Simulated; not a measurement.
# Ba2S6Ta2, r2SCAN: a self-consistent calculation at fixed positions

Program: an electronic-structure code (development build), plane waves with its own PAW datasets. The cell is a slab in vacuum. It was generated, and needn't be a real material.

## Input

Lengths are in Å, energies in eV and positions fractional. Keys for the starting density, mixing and convergence are left out.

```yaml
crystal:
  lattice:
    - [5.76283, 0.0, 0.0]
    - [-0.176434, -6.694699, 0.0]
    - [0.0, 0.0, 22.04867201]
  atoms:
    - { symbol: Ba, position: [0.763315, 0.457994, 0.47313395] }
    - { symbol: Ba, position: [0.274022, 0.964687, 0.56583913] }
    - { symbol: S, position: [0.238436, 0.214111, 0.4322747] }
    - { symbol: S, position: [0.775111, 0.711451, 0.61448925] }
    - { symbol: S, position: [0.267719, 0.474728, 0.5602632] }
    - { symbol: S, position: [0.771935, 0.212711, 0.60650594] }
    - { symbol: S, position: [0.269293, 0.715604, 0.4305311] }
    - { symbol: S, position: [0.768548, 0.942455, 0.4747599] }
    - { symbol: Ta, position: [0.002377, 0.933826, 0.38693414] }
    - { symbol: Ta, position: [0.486413, 0.962476, 0.38551075] }
kpoints:
  mp_grid: { grid: [3, 3, 1], shift: [0.0, 0.0, 0.0] }
magnetization:
  spin_polarized: false
scf:
  occupations: { method: gaussian, width: 0.1655 }
  lower_state_search: "off"
hamiltonian:
  pseudopotentials: { kind: paw }
  xc: r2scan
efield:
  axis: 3
  dipole_correction: true
basis:
  ecutwfc: 500
```

## Result

- Free energy: -37255.0296 eV per cell, -3725.5030 eV per atom (its zero depends on the PAW datasets)
- Energy extrapolated to zero smearing: -37254.9395 eV per cell
- Valence electrons: 82
- k-points at the start of the run: 5
- Spin: not polarised

Electrons near each atom are the smooth valence density's integral over a sphere (radii in Å: Ba 1.40, S 1.32, Ta 1.40). The spheres may overlap, only waves up to 11 Å⁻¹ are summed, and the values aren't ionic charges.

| Atom | Electrons |
|---|---|
| Ba 1 | 7.30 |
| Ba 2 | 7.28 |
| S 3 | 5.37 |
| S 4 | 4.89 |
| S 5 | 5.02 |
| S 6 | 4.93 |
| S 7 | 5.55 |
| S 8 | 5.40 |
| Ta 9 | 11.22 |
| Ta 10 | 11.20 |

Long-wave Fourier components of the smooth valence density, as its integral over the cell times exp(-iG·r), in electrons:

| h k l | d, Å | Re | Im |
|---|---|---|---|
| 0 0 1 | 22.049 | -68.9 | -10.5 |
| 0 0 2 | 11.024 | 36.9 | 15.7 |
| 0 0 3 | 7.350 | -1.94 | -13.8 |
| 0 1 0 | 6.695 | 20.5 | 7.72 |
| 0 1 1 | 6.406 | -11.0 | -17.9 |
| 0 1 -1 | 6.406 | -19.1 | 6.56 |
| 1 0 0 | 5.761 | 0.79 | -0.96 |
| 0 1 2 | 5.722 | -4.02 | 18.0 |
| 0 1 -2 | 5.722 | 7.97 | -16.5 |
| 1 0 1 | 5.574 | -5.00 | 1.66 |
| 1 0 -1 | 5.574 | 3.73 | 1.10 |
| 0 0 4 | 5.512 | -21.0 | 7.17 |
| 1 0 2 | 5.106 | 5.74 | -1.94 |
| 1 0 -2 | 5.106 | -5.20 | -1.76 |

This state isn't known to be the ground state.
